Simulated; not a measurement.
# S6ZnTa2, PBE: a self-consistent calculation at fixed positions

Program: an electronic-structure code (development build), plane waves with its own PAW datasets. The cell is a known structure type with other elements put in, then strained and with its atoms displaced. It was generated, and needn't be a real material.

## Input

Lengths are in Å, energies in eV and positions fractional. Keys for the starting density, mixing and convergence are left out.

```yaml
crystal:
  lattice:
    - [0.034405, 3.137775, -0.032234]
    - [6.02262, -1.506918, 0.085263]
    - [-1.699893, 1.640879, -9.044367]
  atoms:
    - { symbol: S, position: [0.975563, 0.776941, 0.75429] }
    - { symbol: S, position: [0.943569, 0.189146, 0.234061] }
    - { symbol: Zn, position: [0.022451, 0.004682, 0.962852] }
    - { symbol: S, position: [0.79009, 0.698569, 0.116546] }
    - { symbol: S, position: [0.121465, 0.316742, 0.876038] }
    - { symbol: Ta, position: [0.309986, 0.851309, 0.300663] }
    - { symbol: Ta, position: [0.680368, 0.076992, 0.735446] }
    - { symbol: S, position: [0.258194, 0.159854, 0.520324] }
    - { symbol: S, position: [0.568387, 0.797378, 0.489947] }
kpoints:
  mp_grid: { grid: [6, 3, 2], shift: [0.5, 0.5, 0.0] }
magnetization:
  spin_polarized: false
scf:
  occupations: { method: fermi_dirac }
  lower_state_search: "off"
hamiltonian:
  pseudopotentials: { kind: paw }
  xc: pbe
basis:
  ecutwfc: 420
```

## Result

- Free energy: -28598.7378 eV per cell, -3177.6375 eV per atom (its zero depends on the PAW datasets)
- Energy extrapolated to zero smearing: -28598.6765 eV per cell
- Valence electrons: 74
- k-points at the start of the run: 18
- Spin: not polarised

Electrons near each atom are the smooth valence density's integral over a sphere (radii in Å: S 1.32, Zn 1.40, Ta 1.40). The spheres may overlap, only waves up to 11 Å⁻¹ are summed, and the values aren't ionic charges.

| Atom | Electrons |
|---|---|
| S 1 | 5.60 |
| S 2 | 5.18 |
| Zn 3 | 11.79 |
| S 4 | 5.56 |
| S 5 | 5.70 |
| Ta 6 | 11.57 |
| Ta 7 | 11.69 |
| S 8 | 5.38 |
| S 9 | 5.64 |

Long-wave Fourier components of the smooth valence density, as its integral over the cell times exp(-iG·r), in electrons:

| h k l | d, Å | Re | Im |
|---|---|---|---|
| 0 0 1 | 9.007 | 4.06 | 3.71 |
| 0 1 0 | 5.919 | 29.5 | 4.20 |
| 0 1 -1 | 5.470 | -9.05 | -7.66 |
| 0 1 1 | 4.550 | 11.4 | 1.62 |
| 0 0 2 | 4.503 | -7.27 | 7.20 |
| 0 1 -2 | 3.985 | -2.41 | -6.35 |
| 0 1 2 | 3.284 | -1.39 | 3.49 |
| 1 0 0 | 3.024 | 8.25 | -0.70 |
| 1 -1 1 | 3.007 | 7.87 | 1.96 |
| 0 0 3 | 3.002 | 3.93 | 2.90 |
| 0 2 -1 | 2.993 | 1.67 | -8.15 |
| 1 0 1 | 2.993 | 6.34 | 5.15 |
| 0 2 0 | 2.960 | -1.05 | -0.93 |
| 1 -1 0 | 2.939 | 3.42 | 3.54 |

This state isn't known to be the ground state.
